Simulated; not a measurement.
# Tm3Cd4V2, PBE: a self-consistent calculation at fixed positions

Program: an electronic-structure code (development build), plane waves with its own PAW datasets. The cell is a crystal's, with a point defect. It was generated, and needn't be a real material.

## Input

Lengths are in Å, energies in eV and positions fractional. Keys for the starting density, mixing and convergence are left out.

```yaml
crystal:
  lattice:
    - [0.014628, 6.20254, 4.116109]
    - [4.469469, -3.127016, 2.11065]
    - [4.422267, 3.103015, -2.045047]
  atoms:
    - { symbol: Tm, position: [0.223473, 0.940044, 0.554821] }
    - { symbol: Tm, position: [0.7124, 0.47929, 0.996339] }
    - { symbol: Tm, position: [0.768478, 0.036142, 0.52243] }
    - { symbol: Cd, position: [0.398222, 0.123304, 0.902794] }
    - { symbol: Cd, position: [0.928232, 0.601145, 0.387794] }
    - { symbol: Cd, position: [0.094622, 0.39293, 0.598359] }
    - { symbol: Cd, position: [0.629633, 0.934058, 0.115521] }
    - { symbol: V, position: [0.982361, 0.965186, 0.045046] }
    - { symbol: V, position: [0.473382, 0.435609, 0.541498] }
kpoints:
  mp_grid: { grid: [3, 4, 4], shift: [0.0, 0.5, 0.0] }
magnetization:
  spin_polarized: false
scf:
  occupations: { method: fermi_dirac }
  lower_state_search: "off"
hamiltonian:
  pseudopotentials: { kind: paw }
  xc: pbe
basis:
  ecutwfc: 420
```

## Result

- Free energy: -77570.4684 eV per cell, -8618.9409 eV per atom (its zero depends on the PAW datasets)
- Energy extrapolated to zero smearing: -77569.7590 eV per cell
- Valence electrons: 175
- k-points at the start of the run: 24
- Spin: not polarised

Electrons near each atom are the smooth valence density's integral over a sphere (radii in Å: Tm 1.40, Cd 1.40, V 1.40). The spheres may overlap, only waves up to 11 Å⁻¹ are summed, and the values aren't ionic charges.

| Atom | Electrons |
|---|---|
| Tm 1 | 20.91 |
| Tm 2 | 20.89 |
| Tm 3 | 20.91 |
| Cd 4 | 19.04 |
| Cd 5 | 19.13 |
| Cd 6 | 19.05 |
| Cd 7 | 19.00 |
| V 8 | 12.02 |
| V 9 | 11.97 |

Long-wave Fourier components of the smooth valence density, as its integral over the cell times exp(-iG·r), in electrons:

| h k l | d, Å | Re | Im |
|---|---|---|---|
| 1 0 0 | 6.866 | 5.52 | 20.0 |
| 0 1 0 | 5.495 | 19.7 | -7.47 |
| 0 0 1 | 5.414 | -18.8 | 6.94 |
| 1 -1 0 | 5.107 | -4.28 | -22.6 |
| 1 0 1 | 5.082 | -3.78 | 17.6 |
| 0 1 1 | 4.446 | 30.4 | -1.43 |
| 1 1 0 | 3.771 | -21.2 | 3.29 |
| 1 1 1 | 3.748 | 1.76 | -10.4 |
| 1 0 -1 | 3.729 | -54.9 | 26.9 |
| 1 -1 -1 | 3.716 | 5.58 | -22.7 |
| 1 -1 1 | 3.715 | 15.8 | -18.1 |
| 0 1 -1 | 3.453 | -15.4 | -2.73 |
| 2 0 0 | 3.433 | -12.4 | -6.97 |
| 2 0 1 | 3.415 | 6.70 | -12.4 |

This state isn't known to be the ground state.
